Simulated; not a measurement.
# NaCd4As3, r2SCAN: a self-consistent calculation at fixed positions

Program: an electronic-structure code (development build), plane waves with its own PAW datasets. The cell matches entry 4326071 of the Crystallography Open Database, at 1.047 times its volume per atom.

## Input

Lengths are in Å, energies in eV and positions fractional. Keys for the starting density, mixing and convergence are left out.

```yaml
crystal:
  lattice:
    - [2.261972, 3.917844, 0.0]
    - [-2.261972, 3.917844, 0.0]
    - [0.0, -2.611896, 11.401771]
  atoms:
    - { symbol: Na, position: [0.5, 0.5, 0.5] }
    - { symbol: Cd, position: [0.09568, 0.09568, 0.28704] }
    - { symbol: Cd, position: [0.90432, 0.90432, 0.71296] }
    - { symbol: Cd, position: [0.29908, 0.29908, 0.89724] }
    - { symbol: Cd, position: [0.70092, 0.70092, 0.10276] }
    - { symbol: As, position: [0.22053, 0.22053, 0.66159] }
    - { symbol: As, position: [0.77947, 0.77947, 0.33841] }
    - { symbol: As, position: [0.0, 0.0, 0.0] }
kpoints:
  mp_grid: { grid: [5, 5, 2], shift: [0.0, 0.0, 0.0] }
magnetization:
  spin_polarized: false
scf:
  occupations: { method: fermi_dirac }
  lower_state_search: "off"
hamiltonian:
  pseudopotentials: { kind: paw }
  xc: r2scan
basis:
  ecutwfc: 500
```

## Result

- Free energy: -49157.4800 eV per cell, -6144.6850 eV per atom (its zero depends on the PAW datasets)
- Energy extrapolated to zero smearing: -49157.4710 eV per cell
- Valence electrons: 134
- k-points at the start of the run: 18
- Spin: not polarised

Electrons near each atom are the smooth valence density's integral over a sphere (radii in Å: Na 1.40, Cd 1.40, As 1.40). The spheres may overlap, only waves up to 11 Å⁻¹ are summed, and the values aren't ionic charges.

| Atom | Electrons |
|---|---|
| Na 1 | 8.21 |
| Cd 2 | 18.71 |
| Cd 3 | 18.71 |
| Cd 4 | 18.66 |
| Cd 5 | 18.66 |
| As 6 | 14.11 |
| As 7 | 14.11 |
| As 8 | 14.04 |

Long-wave Fourier components of the smooth valence density, as its integral over the cell times exp(-iG·r), in electrons:

| h k l | d, Å | Re | Im |
|---|---|---|---|
| 0 0 1 | 11.402 | 12.4 | 0.00 |
| 0 0 2 | 5.701 | -12.3 | 0.00 |
| 1 1 -1 | 3.892 | 24.9 | 0.00 |
| 0 1 0 | 3.892 | 24.9 | 0.00 |
| 1 0 0 | 3.892 | 24.9 | 0.00 |
| 1 1 0 | 3.819 | -16.8 | 0.00 |
| 0 1 -1 | 3.819 | -16.8 | 0.00 |
| 1 0 -1 | 3.819 | -16.8 | 0.00 |
| 0 0 3 | 3.801 | 36.2 | 0.00 |
| 1 1 -2 | 3.562 | 22.6 | 0.00 |
| 0 1 1 | 3.562 | 22.6 | 0.00 |
| 1 0 1 | 3.562 | 22.6 | 0.00 |
| 1 1 1 | 3.400 | -36.3 | 0.00 |
| 0 1 -2 | 3.400 | -36.3 | 0.00 |

This state isn't known to be the ground state.
